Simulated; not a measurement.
# Ge2Au2Y2, r2SCAN with spin-orbit coupling: a self-consistent calculation at fixed positions

Program: an electronic-structure code (development build), plane waves with its own PAW datasets. The cell is strained, with displaced atoms. It was generated, and needn't be a real material.

## Input

Lengths are in Å, energies in eV and positions fractional. Keys for the starting density, mixing and convergence are left out.

```yaml
crystal:
  lattice:
    - [2.21596, 3.98222, -0.049633]
    - [-2.221566, 3.985457, 0.004906]
    - [-0.090386, -0.042797, 7.600747]
  atoms:
    - { symbol: Ge, position: [0.318851, 0.298916, 0.829277] }
    - { symbol: Ge, position: [0.650774, 0.683742, 0.352249] }
    - { symbol: Au, position: [0.338761, 0.343604, 0.251064] }
    - { symbol: Au, position: [0.723882, 0.617771, 0.730734] }
    - { symbol: "Y", position: [0.002197, 0.007897, 0.012638] }
    - { symbol: "Y", position: [0.98775, 0.067594, 0.551722] }
kpoints:
  mp_grid: { grid: [5, 5, 3], shift: [0.0, 0.5, 0.5] }
magnetization:
  noncollinear: true
  spin_orbit: true
scf:
  occupations: { method: fermi_dirac }
hamiltonian:
  pseudopotentials: { kind: paw_fr }
  xc: r2scan
basis:
  ecutwfc: 500
```

## Result

- Free energy: -42591.7740 eV per cell, -7098.6290 eV per atom (its zero depends on the PAW datasets)
- Energy extrapolated to zero smearing: -42591.7578 eV per cell
- Valence electrons: 88
- k-points at the start of the run: 38
- Spin: spinor wavefunctions, with every site's spin moment under 0.01 μB

Electrons near each atom are the smooth valence density's integral over a sphere (radii in Å: Ge 1.40, Au 1.40, Y 1.40). The spheres may overlap, only waves up to 11 Å⁻¹ are summed, and the values aren't ionic charges.

| Atom | Electrons |
|---|---|
| Ge 1 | 13.13 |
| Ge 2 | 12.96 |
| Au 3 | 17.89 |
| Au 4 | 18.07 |
| Y 5 | 8.76 |
| Y 6 | 8.94 |

Long-wave Fourier components of the smooth valence density, as the integral over the cell of the density times exp(-iG·r), in electrons:

| h k l | d, Å | Re | Im |
|---|---|---|---|
| 0 0 1 | 7.599 | -3.38 | 3.13 |
| 1 1 0 | 3.984 | -14.3 | -3.83 |
| 0 1 0 | 3.879 | -13.3 | -5.86 |
| 1 0 0 | 3.873 | -7.50 | 1.28 |
| 0 0 2 | 3.799 | -24.7 | 11.5 |
| 1 1 -1 | 3.545 | -9.41 | 14.7 |
| 1 1 1 | 3.512 | 11.3 | 8.90 |
| 1 0 -1 | 3.489 | 11.2 | -19.1 |
| 0 1 1 | 3.477 | 0.57 | -9.95 |
| 0 1 -1 | 3.433 | 5.46 | -8.98 |
| 1 0 1 | 3.414 | -6.80 | -4.37 |
| 1 1 -2 | 2.765 | 24.2 | 8.51 |
| 1 0 -2 | 2.749 | 16.5 | 13.1 |
| 0 1 2 | 2.736 | 24.1 | -4.80 |

This state isn't known to be the ground state.
